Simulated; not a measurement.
# Ba2CoRhO2, a composed functional: a self-consistent calculation at fixed positions

Program: an electronic-structure code (development build), plane waves with its own PAW datasets. The cell is a known structure type with other elements put in, at an estimated volume. It was generated, and needn't be a real material.

## Input

Lengths are in Å, energies in eV and positions fractional. Keys for the starting density, mixing and convergence are left out.

```yaml
crystal:
  lattice:
    - [2.06147486, 3.57057742, 0.0]
    - [-2.06147486, 3.57057742, 0.0]
    - [0.0, -2.38038427, 9.20830475]
  atoms:
    - { symbol: Ba, position: [0.255, 0.255, 0.765] }
    - { symbol: Ba, position: [0.745, 0.745, 0.235] }
    - { symbol: Co, position: [0.5, 0.5, 0.5], spin: 3.0 }
    - { symbol: Rh, position: [0.0, 0.0, 0.0], spin: -1.0 }
    - { symbol: O, position: [0.437, 0.437, 0.311] }
    - { symbol: O, position: [0.563, 0.563, 0.689] }
kpoints:
  mp_grid: { grid: [5, 5, 2], shift: [0, 0, 0] }
magnetization:
  spin_polarized: true
scf:
  occupations: { method: fermi_dirac }
hamiltonian:
  pseudopotentials: { kind: paw }
  xc: { exchange: pbe, correlation: pbe, exx: { coeff: 0.243 } }
basis:
  ecutwfc: 420
```

## Result

- Free energy: -24571.1966 eV per cell, -4095.1994 eV per atom (its zero depends on the PAW datasets)
- Energy extrapolated to zero smearing: -24571.1899 eV per cell
- Valence electrons: 66
- k-points at the start of the run: 18
- Spin: collinear
- Total spin moment of the cell: about 0.6 μB

Electrons near each atom are the smooth valence density's integral over a sphere (radii in Å: Ba 1.40, Co 1.39, Rh 1.40, O 0.95). The spheres may overlap, only waves up to 11 Å⁻¹ are summed, and the values aren't ionic charges. The spin moments are the program's own, from other spheres that don't overlap.

| Atom | Electrons | Spin moment, μB |
|---|---|---|
| Ba 1 | 7.47 | -0.03 |
| Ba 2 | 7.47 | -0.03 |
| Co 3 | 17.39 | 1.80 |
| Rh 4 | 16.01 | -1.11 |
| O 5 | 5.79 | 0.06 |
| O 6 | 5.79 | 0.06 |

Long-wave Fourier components of the smooth valence density, as its integral over the cell times exp(-iG·r), in electrons:

| h k l | d, Å | Re | Im |
|---|---|---|---|
| 0 0 1 | 9.208 | -3.00 | 0.00 |
| 0 0 2 | 4.604 | 8.81 | 0.00 |
| 0 1 0 | 3.541 | -10.9 | 0.00 |
| 1 0 0 | 3.541 | -10.9 | 0.00 |
| 1 1 -1 | 3.541 | -10.8 | 0.00 |
| 0 1 -1 | 3.457 | 23.6 | 0.00 |
| 1 0 -1 | 3.457 | 23.6 | 0.00 |
| 1 1 0 | 3.457 | 23.6 | 0.00 |
| 0 1 1 | 3.172 | 31.5 | 0.00 |
| 1 0 1 | 3.172 | 31.5 | 0.00 |
| 1 1 -2 | 3.172 | 31.6 | 0.00 |
| 0 0 3 | 3.069 | 4.55 | 0.00 |
| 0 1 -2 | 2.999 | 0.93 | 0.00 |
| 1 0 -2 | 2.999 | 0.93 | 0.00 |

This state isn't known to be the ground state.
